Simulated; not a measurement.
# Sb3Co3, r2SCAN with spin-orbit coupling: a self-consistent calculation at fixed positions

Program: an electronic-structure code (development build), plane waves with its own PAW datasets. The cell is a known structure type with other elements put in, then strained and with its atoms displaced. It was generated, and needn't be a real material.

## Input

Lengths are in Å, energies in eV and positions fractional. Keys for the starting density, mixing and convergence are left out.

```yaml
crystal:
  lattice:
    - [5.952008, 0.051723, -0.034029]
    - [-2.620681, 5.297629, -0.042667]
    - [-2.722224, -4.376572, 3.210978]
  atoms:
    - { symbol: Sb, position: [0.752337, 0.743417, 0.387461] }
    - { symbol: Sb, position: [0.37147, 0.717484, 0.695814] }
    - { symbol: Sb, position: [0.696595, 0.356193, 0.697889] }
    - { symbol: Co, position: [0.077472, 0.067739, 0.30903], spin: 3, spin_axis: [-0.44829, -0.72072, 0.52877] }
    - { symbol: Co, position: [0.222488, 0.954636, 0.965752], spin: -3, spin_axis: [-0.44829, -0.72072, 0.52877] }
    - { symbol: Co, position: [0.975143, 0.188239, 0.954436], spin: 3, spin_axis: [-0.44829, -0.72072, 0.52877] }
kpoints:
  mp_grid: { grid: [6, 6, 6], shift: [0.0, 0.5, 0.5] }
magnetization:
  noncollinear: true
  spin_orbit: true
scf:
  occupations: { method: fermi_dirac, width: 0.0352 }
hamiltonian:
  pseudopotentials: { kind: paw_fr }
  xc: r2scan
basis:
  ecutwfc: 500
```

## Result

- Free energy: -34852.8167 eV per cell, -5808.8028 eV per atom (its zero depends on the PAW datasets)
- Energy extrapolated to zero smearing: -34852.8069 eV per cell
- Valence electrons: 96
- k-points at the start of the run: 216
- Spin: spinor wavefunctions
- Total spin moment of the cell: about (0.0, 0.0, 0.0) μB

Electrons near each atom are the smooth valence density's integral over a sphere (radii in Å: Sb 1.40, Co 1.39). The spheres may overlap, only waves up to 11 Å⁻¹ are summed, and the values aren't ionic charges. The spin moments are the program's own, under a smooth weight round each atom that overlaps its neighbours', so an atom can show some of a neighbour's spin and they needn't add up to the total.

| Atom | Electrons | Spin moment (x, y, z), μB |
|---|---|---|
| Sb 1 | 13.43 | 0.00, 0.00, 0.00 |
| Sb 2 | 13.47 | 0.00, 0.00, 0.00 |
| Sb 3 | 13.52 | 0.00, 0.00, 0.00 |
| Co 4 | 17.38 | -0.23, -0.36, 0.26 |
| Co 5 | 17.25 | 0.30, 0.49, -0.36 |
| Co 6 | 17.35 | -0.08, -0.12, 0.09 |

Long-wave Fourier components of the smooth valence density, as the integral over the cell of the density times exp(-iG·r), in electrons:

| h k l | d, Å | Re | Im |
|---|---|---|---|
| 1 0 -1 | 5.131 | 14.9 | -0.22 |
| 0 1 -1 | 5.101 | 15.5 | 0.11 |
| 1 -1 0 | 5.025 | 15.6 | -2.12 |
| 0 0 1 | 3.148 | 7.32 | 5.92 |
| 1 0 0 | 3.112 | 17.3 | -5.56 |
| 0 1 0 | 3.102 | 21.2 | -2.73 |
| 1 1 -2 | 2.972 | -21.8 | 1.20 |
| 2 -1 -1 | 2.927 | -20.5 | 4.80 |
| 1 -2 1 | 2.910 | -28.5 | 0.70 |
| 1 -1 1 | 2.670 | -7.80 | -24.0 |
| 1 -1 -1 | 2.666 | -4.67 | 24.3 |
| 1 1 -1 | 2.644 | 7.14 | -28.9 |
| 2 0 -2 | 2.566 | -9.39 | 2.26 |
| 0 2 -2 | 2.550 | -8.88 | -1.12 |

This state isn't known to be the ground state.
